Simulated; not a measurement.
# Ca2Br4O8, r2SCAN: a self-consistent calculation at fixed positions

Program: an electronic-structure code (development build), plane waves with its own PAW datasets. The cell is a known structure type with other elements put in, then strained and with its atoms displaced. It was generated, and needn't be a real material.

## Input

Lengths are in Å, energies in eV and positions fractional. Keys for the starting density, mixing and convergence are left out.

```yaml
crystal:
  lattice:
    - [6.95007, 0.023493, -0.050005]
    - [-2.334771, 6.249303, -0.012592]
    - [-0.622789, -1.548057, 9.050781]
  atoms:
    - { symbol: Ca, position: [0.115964, 0.992169, 0.262902] }
    - { symbol: Ca, position: [0.89542, 0.022903, 0.736506] }
    - { symbol: Br, position: [0.280775, 0.730357, 0.046606] }
    - { symbol: Br, position: [0.708965, 0.283408, 0.947752] }
    - { symbol: Br, position: [0.746672, 0.76275, 0.422998] }
    - { symbol: Br, position: [0.23756, 0.232142, 0.585138] }
    - { symbol: O, position: [0.811471, 0.820518, 0.048259] }
    - { symbol: O, position: [0.173057, 0.183465, 0.952236] }
    - { symbol: O, position: [0.987953, 0.290974, 0.27558] }
    - { symbol: O, position: [0.00044, 0.702213, 0.72562] }
    - { symbol: O, position: [0.46879, 0.228198, 0.255605] }
    - { symbol: O, position: [0.525354, 0.771816, 0.738813] }
    - { symbol: O, position: [0.258318, 0.759424, 0.412812] }
    - { symbol: O, position: [0.758334, 0.251177, 0.588437] }
kpoints:
  mp_grid: { grid: [3, 3, 2], shift: [0.5, 0.0, 0.5] }
magnetization:
  spin_polarized: false
scf:
  occupations: { method: fermi_dirac }
  lower_state_search: "off"
hamiltonian:
  pseudopotentials: { kind: paw }
  xc: r2scan
basis:
  ecutwfc: 500
```

## Result

- Free energy: -19324.0905 eV per cell, -1380.2922 eV per atom (its zero depends on the PAW datasets)
- Energy extrapolated to zero smearing: -19323.2856 eV per cell
- Valence electrons: 96
- k-points at the start of the run: 9
- Spin: not polarised

Electrons near each atom are the smooth valence density's integral over a sphere (radii in Å: Ca 1.40, Br 1.40, O 0.95). The spheres may overlap, only waves up to 11 Å⁻¹ are summed, and the values aren't ionic charges.

| Atom | Electrons |
|---|---|
| Ca 1 | 8.33 |
| Ca 2 | 8.34 |
| Br 3 | 5.68 |
| Br 4 | 5.67 |
| Br 5 | 5.77 |
| Br 6 | 5.81 |
| O 7 | 5.16 |
| O 8 | 5.18 |
| O 9 | 5.15 |
| O 10 | 5.14 |
| O 11 | 5.16 |
| O 12 | 5.14 |
| O 13 | 5.13 |
| O 14 | 5.13 |

Long-wave Fourier components of the smooth valence density, as its integral over the cell times exp(-iG·r), in electrons:

| h k l | d, Å | Re | Im |
|---|---|---|---|
| 0 0 1 | 9.039 | -1.78 | 0.51 |
| 1 0 0 | 6.462 | 15.4 | -0.10 |
| 0 1 0 | 6.163 | 18.8 | -0.84 |
| 1 0 -1 | 5.619 | 12.0 | -1.05 |
| 1 -1 0 | 5.579 | 8.95 | 0.59 |
| 0 1 -1 | 5.559 | 3.52 | 0.43 |
| 1 0 1 | 4.957 | -12.0 | 0.80 |
| 1 -1 1 | 4.841 | -7.96 | -0.74 |
| 0 1 1 | 4.725 | -2.41 | -0.71 |
| 1 -1 -1 | 4.659 | 11.9 | -0.66 |
| 0 0 2 | 4.519 | -8.89 | -0.42 |
| 0 1 -2 | 3.988 | -6.91 | 1.50 |
| 1 0 -2 | 3.956 | -11.7 | 0.90 |
| 1 1 0 | 3.823 | 8.98 | -2.79 |

This state isn't known to be the ground state.
